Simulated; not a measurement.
# Ag3BF3, PBE: a self-consistent calculation at fixed positions

Program: an electronic-structure code (development build), plane waves with its own PAW datasets. The cell is a known structure type with other elements put in, then strained and with its atoms displaced. It was generated, and needn't be a real material.

## Input

Lengths are in Å, energies in eV and positions fractional. Keys for the starting density, mixing and convergence are left out.

```yaml
crystal:
  lattice:
    - [5.129023, 2.946774, 1.250768]
    - [-5.116868, 2.97103, 1.136181]
    - [0.027085, -5.917438, 1.192548]
  atoms:
    - { symbol: Ag, position: [0.481696, 0.492188, 0.977632] }
    - { symbol: Ag, position: [0.955404, 0.4556, 0.438348] }
    - { symbol: Ag, position: [0.493916, 0.000854, 0.502004] }
    - { symbol: B, position: [0.013801, 0.039152, 0.017625] }
    - { symbol: F, position: [0.834677, 0.126786, 0.970867] }
    - { symbol: F, position: [0.989697, 0.855085, 0.135194] }
    - { symbol: F, position: [0.151915, 0.986863, 0.841118] }
kpoints:
  mp_grid: { grid: [5, 6, 5], shift: [0.0, 0.5, 0.5] }
magnetization:
  spin_polarized: false
scf:
  occupations: { method: fermi_dirac }
  lower_state_search: "off"
hamiltonian:
  pseudopotentials: { kind: paw }
  xc: pbe
basis:
  ecutwfc: 420
```

## Result

- Free energy: -25346.5788 eV per cell, -3620.9398 eV per atom (its zero depends on the PAW datasets)
- Energy extrapolated to zero smearing: -25346.5427 eV per cell
- Valence electrons: 81
- k-points at the start of the run: 75
- Spin: not polarised

Electrons near each atom are the smooth valence density's integral over a sphere (radii in Å: Ag 1.40, B 1.15, F 0.96). The spheres may overlap, only waves up to 11 Å⁻¹ are summed, and the values aren't ionic charges.

| Atom | Electrons |
|---|---|
| Ag 1 | 17.95 |
| Ag 2 | 18.02 |
| Ag 3 | 17.98 |
| B 4 | 3.82 |
| F 5 | 6.87 |
| F 6 | 6.73 |
| F 7 | 6.71 |

Long-wave Fourier components of the smooth valence density, as its integral over the cell times exp(-iG·r), in electrons:

| h k l | d, Å | Re | Im |
|---|---|---|---|
| 0 1 -1 | 5.135 | -8.12 | -4.65 |
| 1 -1 0 | 5.122 | -8.50 | -3.40 |
| 1 0 -1 | 5.114 | -8.54 | 6.84 |
| 1 0 0 | 3.341 | -1.03 | 2.04 |
| 0 0 1 | 3.319 | 0.83 | -1.74 |
| 0 1 0 | 3.298 | 1.17 | -3.90 |
| 1 -2 1 | 2.964 | -15.6 | -4.23 |
| 1 1 -2 | 2.959 | -15.8 | 0.68 |
| 2 -1 -1 | 2.951 | -16.1 | -0.96 |
| 1 -1 1 | 2.814 | 38.3 | 6.67 |
| 1 1 -1 | 2.786 | 38.9 | 2.95 |
| 1 -1 -1 | 2.757 | 37.9 | -3.87 |
| 0 2 -2 | 2.567 | 26.1 | -15.5 |
| 2 -2 0 | 2.561 | 26.8 | -8.89 |

This state isn't known to be the ground state.
